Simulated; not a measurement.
# Ge12P12, PBE: a self-consistent calculation at fixed positions

Program: an electronic-structure code (development build), plane waves with its own PAW datasets. The cell is disordered. It was generated, and needn't be a real material.

## Input

Lengths are in Å, energies in eV and positions fractional. Keys for the starting density, mixing and convergence are left out.

```yaml
crystal:
  lattice:
    - [7.304763, 0.88732, 2.445117]
    - [0.075133, 8.752261, -1.125328]
    - [-0.120335, 1.374182, 8.042109]
  atoms:
    - { symbol: Ge, position: [0.139025, 0.319597, 0.027441] }
    - { symbol: Ge, position: [0.725701, 0.556205, 0.111391] }
    - { symbol: Ge, position: [0.395104, 0.30525, 0.26097] }
    - { symbol: Ge, position: [0.455163, 0.808928, 0.250377] }
    - { symbol: Ge, position: [0.166557, 0.289248, 0.663085] }
    - { symbol: Ge, position: [0.116558, 0.621294, 0.671785] }
    - { symbol: Ge, position: [0.125791, 0.956446, 0.119102] }
    - { symbol: Ge, position: [0.820695, 0.809611, 0.363125] }
    - { symbol: Ge, position: [0.75712, 0.107598, 0.211325] }
    - { symbol: Ge, position: [0.158252, 0.93093, 0.756396] }
    - { symbol: Ge, position: [0.50259, 0.66354, 0.583306] }
    - { symbol: Ge, position: [0.509263, 0.31085, 0.732048] }
    - { symbol: P, position: [0.080298, 0.660134, 0.02509] }
    - { symbol: P, position: [0.799555, 0.501289, 0.655983] }
    - { symbol: P, position: [0.454794, 0.826785, 0.8884] }
    - { symbol: P, position: [0.081433, 0.13599, 0.407099] }
    - { symbol: P, position: [0.420695, 0.529474, 0.997129] }
    - { symbol: P, position: [0.825965, 0.026397, 0.694125] }
    - { symbol: P, position: [0.125404, 0.552746, 0.331518] }
    - { symbol: P, position: [0.814459, 0.290564, 0.908208] }
    - { symbol: P, position: [0.541483, 0.094724, 0.98902] }
    - { symbol: P, position: [0.800623, 0.857598, 0.990246] }
    - { symbol: P, position: [0.429984, 0.052261, 0.476236] }
    - { symbol: P, position: [0.852096, 0.368256, 0.345299] }
kpoints:
  mp_grid: { grid: [3, 2, 3], shift: [0.5, 0.5, 0.0] }
magnetization:
  spin_polarized: false
scf:
  occupations: { method: fermi_dirac }
  lower_state_search: "off"
hamiltonian:
  pseudopotentials: { kind: paw }
  xc: pbe
basis:
  ecutwfc: 420
```

## Result

- Free energy: -60593.7959 eV per cell, -2524.7415 eV per atom (its zero depends on the PAW datasets)
- Energy extrapolated to zero smearing: -60593.5815 eV per cell
- Valence electrons: 228
- k-points at the start of the run: 9
- Spin: not polarised

Electrons near each atom are the smooth valence density's integral over a sphere (radii in Å: Ge 1.40, P 1.39). The spheres may overlap, only waves up to 11 Å⁻¹ are summed, and the values aren't ionic charges.

| Atom | Electrons |
|---|---|
| Ge 1 | 12.51 |
| Ge 2 | 12.52 |
| Ge 3 | 12.56 |
| Ge 4 | 12.49 |
| Ge 5 | 12.57 |
| Ge 6 | 12.54 |
| Ge 7 | 12.58 |
| Ge 8 | 12.45 |
| Ge 9 | 12.58 |
| Ge 10 | 12.53 |
| Ge 11 | 12.51 |
| Ge 12 | 12.50 |
| P 13 | 4.14 |
| P 14 | 4.06 |
| P 15 | 4.05 |
| P 16 | 4.06 |
| P 17 | 4.07 |
| P 18 | 3.99 |
| P 19 | 4.05 |
| P 20 | 4.10 |
| P 21 | 4.12 |
| P 22 | 4.12 |
| P 23 | 4.05 |
| P 24 | 4.06 |

Long-wave Fourier components of the smooth valence density, as its integral over the cell times exp(-iG·r), in electrons:

| h k l | d, Å | Re | Im |
|---|---|---|---|
| 0 1 0 | 8.794 | -1.87 | -1.11 |
| 0 0 1 | 7.740 | 8.58 | -10.5 |
| 1 0 0 | 7.337 | -0.36 | -15.0 |
| 1 0 1 | 6.428 | 34.7 | 8.80 |
| 0 1 1 | 5.858 | 11.0 | -25.4 |
| 1 1 0 | 5.845 | -1.51 | -0.85 |
| 0 1 -1 | 5.763 | -0.42 | 4.44 |
| 1 -1 0 | 5.444 | 20.9 | 0.43 |
| 1 1 1 | 5.390 | 4.32 | 3.43 |
| 1 -1 1 | 5.009 | 7.05 | -16.1 |
| 1 0 -1 | 4.646 | -17.9 | -6.60 |
| 0 2 0 | 4.397 | -19.9 | 14.9 |
| 1 1 -1 | 4.170 | 8.60 | -16.7 |
| 1 -1 -1 | 4.048 | -11.5 | -2.79 |

This state isn't known to be the ground state.
